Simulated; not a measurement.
# Co2VGa, PBE: a self-consistent calculation at fixed positions

Program: an electronic-structure code (development build), plane waves with its own PAW datasets. The cell matches entry 1524871 of the Crystallography Open Database, at 0.974 times its volume per atom.

## Input

Lengths are in Å, energies in eV and positions fractional. Keys for the starting density, mixing and convergence are left out.

```yaml
crystal:
  lattice:
    - [0.0, 2.866123, 2.866123]
    - [2.866123, 0.0, 2.866123]
    - [2.866123, 2.866123, 0.0]
  atoms:
    - { symbol: Co, position: [0.25, 0.25, 0.25] }
    - { symbol: Co, position: [0.75, 0.75, 0.75] }
    - { symbol: V, position: [0.5, 0.5, 0.5] }
    - { symbol: Ga, position: [0.0, 0.0, 0.0] }
kpoints:
  mp_grid: { grid: [5, 5, 5], shift: [0.0, 0.0, 0.0] }
magnetization:
  spin_polarized: false
scf:
  occupations: { method: fermi_dirac }
  lower_state_search: "off"
hamiltonian:
  pseudopotentials: { kind: paw }
  xc: pbe
basis:
  ecutwfc: 420
```

## Result

- Free energy: -16948.8314 eV per cell, -4237.2079 eV per atom (its zero depends on the PAW datasets)
- Energy extrapolated to zero smearing: -16948.7256 eV per cell
- Valence electrons: 60
- k-points at the start of the run: 10
- Spin: not polarised

Electrons near each atom are the smooth valence density's integral over a sphere (radii in Å: Co 1.39, V 1.40, Ga 1.40). The spheres may overlap, only waves up to 11 Å⁻¹ are summed, and the values aren't ionic charges.

| Atom | Electrons |
|---|---|
| Co 1 | 17.00 |
| Co 2 | 17.00 |
| V 3 | 12.39 |
| Ga 4 | 12.57 |

Long-wave Fourier components of the smooth valence density, as its integral over the cell times exp(-iG·r), in electrons:

| h k l | d, Å | Re | Im |
|---|---|---|---|
| 0 0 1 | 3.309 | 0.67 | 0.00 |
| 0 1 0 | 3.309 | 0.67 | 0.00 |
| 1 0 0 | 3.309 | 0.67 | 0.00 |
| 1 1 1 | 3.309 | 0.67 | 0.00 |
| 0 1 1 | 2.866 | -7.76 | 0.00 |
| 1 0 1 | 2.866 | -7.76 | 0.00 |
| 1 1 0 | 2.866 | -7.76 | 0.00 |
| 0 1 -1 | 2.027 | 32.0 | 0.00 |
| 1 0 -1 | 2.027 | 32.0 | 0.00 |
| 1 1 2 | 2.027 | 32.0 | 0.00 |
| 1 2 1 | 2.027 | 32.0 | 0.00 |
| 1 -1 0 | 2.027 | 32.0 | 0.00 |
| 2 1 1 | 2.027 | 32.0 | 0.00 |
| 0 1 2 | 1.728 | 1.47 | 0.00 |

This state isn't known to be the ground state.
